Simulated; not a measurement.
# O2Pa2Br6, r2SCAN: a self-consistent calculation at fixed positions

Program: an electronic-structure code (development build), plane waves with its own PAW datasets. The cell matches entry 2106490 of the Crystallography Open Database, at 1.006 times its volume per atom.

## Input

Lengths are in Å, energies in eV and positions fractional. Keys for the starting density, mixing and convergence are left out.

```yaml
crystal:
  lattice:
    - [0.0, 3.87908, 0.0]
    - [8.473149, -1.93954, 0.0]
    - [3.755122, 0.0, -8.566603]
  atoms:
    - { symbol: O, position: [0.731, 0.462, 0.579] }
    - { symbol: O, position: [0.269, 0.538, 0.421] }
    - { symbol: Pa, position: [0.196, 0.392, 0.6849] }
    - { symbol: Pa, position: [0.804, 0.608, 0.3151] }
    - { symbol: Br, position: [0.33, 0.66, 0.7505] }
    - { symbol: Br, position: [0.67, 0.34, 0.2495] }
    - { symbol: Br, position: [0.6169, 0.2338, 0.9341] }
    - { symbol: Br, position: [0.3831, 0.7662, 0.0659] }
    - { symbol: Br, position: [0.0479, 0.0958, 0.6497] }
    - { symbol: Br, position: [0.9521, 0.9042, 0.3503] }
kpoints:
  mp_grid: { grid: [5, 3, 2], shift: [0.0, 0.5, 0.5] }
magnetization:
  spin_polarized: false
scf:
  occupations: { method: fermi_dirac }
  lower_state_search: "off"
hamiltonian:
  pseudopotentials: { kind: paw }
  xc: r2scan
basis:
  ecutwfc: 500
```

## Result

- Free energy: -45226.8125 eV per cell, -4522.6812 eV per atom (its zero depends on the PAW datasets)
- Energy extrapolated to zero smearing: -45226.8125 eV per cell
- Valence electrons: 80
- k-points at the start of the run: 15
- Spin: not polarised

Electrons near each atom are the smooth valence density's integral over a sphere (radii in Å: O 0.95, Pa 1.40, Br 1.40). The spheres may overlap, only waves up to 11 Å⁻¹ are summed, and the values aren't ionic charges.

| Atom | Electrons |
|---|---|
| O 1 | 5.86 |
| O 2 | 5.86 |
| Pa 3 | 9.83 |
| Pa 4 | 9.83 |
| Br 5 | 6.16 |
| Br 6 | 6.16 |
| Br 7 | 6.12 |
| Br 8 | 6.12 |
| Br 9 | 6.12 |
| Br 10 | 6.12 |

Long-wave Fourier components of the smooth valence density, as its integral over the cell times exp(-iG·r), in electrons:

| h k l | d, Å | Re | Im |
|---|---|---|---|
| 0 0 1 | 8.567 | -14.9 | 0.00 |
| 0 1 0 | 7.760 | -23.1 | 0.00 |
| 0 1 1 | 7.422 | 25.1 | 0.00 |
| 0 1 -1 | 4.862 | -0.58 | 0.00 |
| 0 1 2 | 4.615 | -1.40 | 0.00 |
| 0 0 2 | 4.283 | -10.2 | 0.00 |
| 0 2 1 | 4.230 | -18.7 | 0.00 |
| 0 2 0 | 3.880 | 3.32 | 0.00 |
| 1 0 0 | 3.763 | 0.94 | 0.00 |
| 1 -1 0 | 3.763 | 0.94 | 0.00 |
| 0 2 2 | 3.711 | 7.23 | 0.00 |
| 1 0 1 | 3.576 | 2.24 | 0.00 |
| 1 -1 -1 | 3.576 | 2.23 | 0.00 |
| 1 0 -1 | 3.328 | -19.6 | 0.00 |

This state isn't known to be the ground state.
